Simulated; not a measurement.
# Li8Cl7, r2SCAN: a self-consistent calculation at fixed positions

Program: an electronic-structure code (development build), plane waves with its own PAW datasets. The cell is a crystal's, with a point defect. It was generated, and needn't be a real material.

## Input

Lengths are in Å, energies in eV and positions fractional. Keys for the starting density, mixing and convergence are left out.

```yaml
crystal:
  lattice:
    - [0.0, 5.15477115, 5.15477115]
    - [5.15477115, 0.0, 5.15477115]
    - [5.15477115, 5.15477115, 0.0]
  atoms:
    - { symbol: Li, position: [0.0, 0.0, 0.0] }
    - { symbol: Li, position: [0.001237366, 0.001237366, 0.498762634], spin: 0.1667 }
    - { symbol: Li, position: [0.001237366, 0.498762634, 0.001237366], spin: 0.1667 }
    - { symbol: Li, position: [0.001237366, 0.498762634, 0.498762634], spin: 0.1667 }
    - { symbol: Li, position: [0.498762634, 0.001237366, 0.001237366], spin: 0.1667 }
    - { symbol: Li, position: [0.498762634, 0.001237366, 0.498762634], spin: 0.1667 }
    - { symbol: Li, position: [0.498762634, 0.498762634, 0.001237366], spin: 0.1667 }
    - { symbol: Li, position: [0.5, 0.5, 0.5] }
    - { symbol: Cl, position: [0.25, 0.25, 0.25] }
    - { symbol: Cl, position: [0.25, 0.25, 0.75] }
    - { symbol: Cl, position: [0.25, 0.75, 0.25] }
    - { symbol: Cl, position: [0.25, 0.75, 0.75] }
    - { symbol: Cl, position: [0.75, 0.25, 0.25] }
    - { symbol: Cl, position: [0.75, 0.25, 0.75] }
    - { symbol: Cl, position: [0.75, 0.75, 0.25] }
kpoints:
  mp_grid: { grid: [3, 3, 3], shift: [0.0, 0.0, 0.0] }
magnetization:
  spin_polarized: true
scf:
  occupations: { method: fermi_dirac, width: 0.0417 }
hamiltonian:
  pseudopotentials: { kind: paw }
  xc: r2scan
basis:
  ecutwfc: 500
```

## Result

- Free energy: -9253.7522 eV per cell, -616.9168 eV per atom (its zero depends on the PAW datasets)
- Energy extrapolated to zero smearing: -9253.7504 eV per cell
- Valence electrons: 73
- k-points at the start of the run: 4
- Spin: collinear
- Total spin moment of the cell: about -1.0 μB

Electrons near each atom are the smooth valence density's integral over a sphere (radii in Å: Li 1.40, Cl 1.28). The spheres may overlap, only waves up to 11 Å⁻¹ are summed, and the values aren't ionic charges. The spin moments are the program's own, from other spheres that don't overlap.

| Atom | Electrons | Spin moment, μB |
|---|---|---|
| Li 1 | 2.61 | 0.00 |
| Li 2 | 2.55 | -0.02 |
| Li 3 | 2.55 | -0.02 |
| Li 4 | 2.55 | -0.02 |
| Li 5 | 2.55 | -0.02 |
| Li 6 | 2.55 | -0.02 |
| Li 7 | 2.55 | -0.02 |
| Li 8 | 2.61 | 0.00 |
| Cl 9 | 6.29 | 0.00 |
| Cl 10 | 6.28 | -0.02 |
| Cl 11 | 6.28 | -0.02 |
| Cl 12 | 6.28 | -0.02 |
| Cl 13 | 6.28 | -0.02 |
| Cl 14 | 6.28 | -0.02 |
| Cl 15 | 6.28 | -0.02 |

Long-wave Fourier components of the smooth valence density, as its integral over the cell times exp(-iG·r), in electrons:

| h k l | d, Å | Re | Im |
|---|---|---|---|
| 0 0 1 | 5.952 | 0.00 | -5.95 |
| 0 1 0 | 5.952 | 0.00 | -5.95 |
| 1 0 0 | 5.952 | 0.00 | -5.95 |
| 1 1 1 | 5.952 | 0.00 | 5.95 |
| 0 1 1 | 5.155 | 5.51 | 0.00 |
| 1 0 1 | 5.155 | 5.51 | 0.00 |
| 1 1 0 | 5.155 | 5.51 | 0.00 |
| 0 1 -1 | 3.645 | -4.35 | 0.00 |
| 1 0 -1 | 3.645 | -4.35 | 0.00 |
| 1 1 2 | 3.645 | -4.35 | 0.00 |
| 1 2 1 | 3.645 | -4.35 | 0.00 |
| 1 -1 0 | 3.645 | -4.35 | 0.00 |
| 2 1 1 | 3.645 | -4.35 | 0.00 |
| 0 1 2 | 3.108 | 0.00 | 3.61 |

This state isn't known to be the ground state.
